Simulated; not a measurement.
# Rh6As4Yb, r2SCAN: a self-consistent calculation at fixed positions

Program: an electronic-structure code (development build), plane waves with its own PAW datasets. The cell is a slab in vacuum. It was generated, and needn't be a real material.

## Input

Lengths are in Å, energies in eV and positions fractional. Keys for the starting density, mixing and convergence are left out.

```yaml
crystal:
  lattice:
    - [3.75586, 0.0, 0.0]
    - [0.00912, 7.065851, 0.0]
    - [0.0, 0.0, 15.413152]
  atoms:
    - { symbol: Rh, position: [0.502188, 0.827042, 0.309615] }
    - { symbol: Rh, position: [0.530174, 0.24145, 0.309912] }
    - { symbol: Rh, position: [0.530472, 0.008028, 0.146848] }
    - { symbol: As, position: [0.506373, 0.74746, 0.066463] }
    - { symbol: As, position: [0.500509, 0.29407, 0.061047] }
    - { symbol: As, position: [0.508736, 0.524017, 0.246915] }
    - { symbol: As, position: [0.002345, 0.021994, 0.249134] }
    - { symbol: Yb, position: [0.026106, 0.517885, 0.385316] }
    - { symbol: Rh, position: [0.994809, 0.319286, 0.175409] }
    - { symbol: Rh, position: [0.001371, 0.726606, 0.176411] }
    - { symbol: Rh, position: [0.027763, 0.509197, 0.014209] }
kpoints:
  mp_grid: { grid: [5, 3, 1], shift: [0.5, 0.5, 0.0] }
magnetization:
  spin_polarized: false
scf:
  occupations: { method: methfessel_paxton, width: 0.1374 }
  lower_state_search: standard
hamiltonian:
  pseudopotentials: { kind: paw }
  xc: r2scan
basis:
  ecutwfc: 500
```

## Result

- Free energy: -71757.0643 eV per cell, -6523.3695 eV per atom (its zero depends on the PAW datasets)
- Energy extrapolated to zero smearing: -71757.0820 eV per cell
- Valence electrons: 186
- k-points at the start of the run: 8
- Spin: not polarised

Electrons near each atom are the smooth valence density's integral over a sphere (radii in Å: Rh 1.40, As 1.40, Yb 1.40). The spheres may overlap, only waves up to 11 Å⁻¹ are summed, and the values aren't ionic charges.

| Atom | Electrons |
|---|---|
| Rh 1 | 16.41 |
| Rh 2 | 16.48 |
| Rh 3 | 16.69 |
| As 4 | 14.33 |
| As 5 | 14.20 |
| As 6 | 14.71 |
| As 7 | 14.73 |
| Yb 8 | 22.09 |
| Rh 9 | 16.46 |
| Rh 10 | 16.53 |
| Rh 11 | 16.16 |

Long-wave Fourier components of the smooth valence density, as its integral over the cell times exp(-iG·r), in electrons:

| h k l | d, Å | Re | Im |
|---|---|---|---|
| 0 0 1 | 15.413 | 39.3 | -132 |
| 0 0 2 | 7.707 | -36.3 | -20.2 |
| 0 1 0 | 7.066 | -26.4 | 2.75 |
| 0 1 1 | 6.423 | 0.86 | 5.35 |
| 0 1 -1 | 6.423 | -1.98 | -5.21 |
| 0 1 2 | 5.208 | -23.6 | -15.8 |
| 0 1 -2 | 5.208 | -24.0 | 18.1 |
| 0 0 3 | 5.138 | 18.2 | -7.10 |
| 0 1 3 | 4.155 | -20.6 | 18.5 |
| 0 1 -3 | 4.155 | -25.8 | -20.3 |
| 0 0 4 | 3.853 | -0.46 | -16.1 |
| 1 0 0 | 3.756 | -4.41 | 1.02 |
| 1 0 1 | 3.649 | -6.37 | 7.28 |
| 1 0 -1 | 3.649 | -12.3 | -4.97 |

This state isn't known to be the ground state.
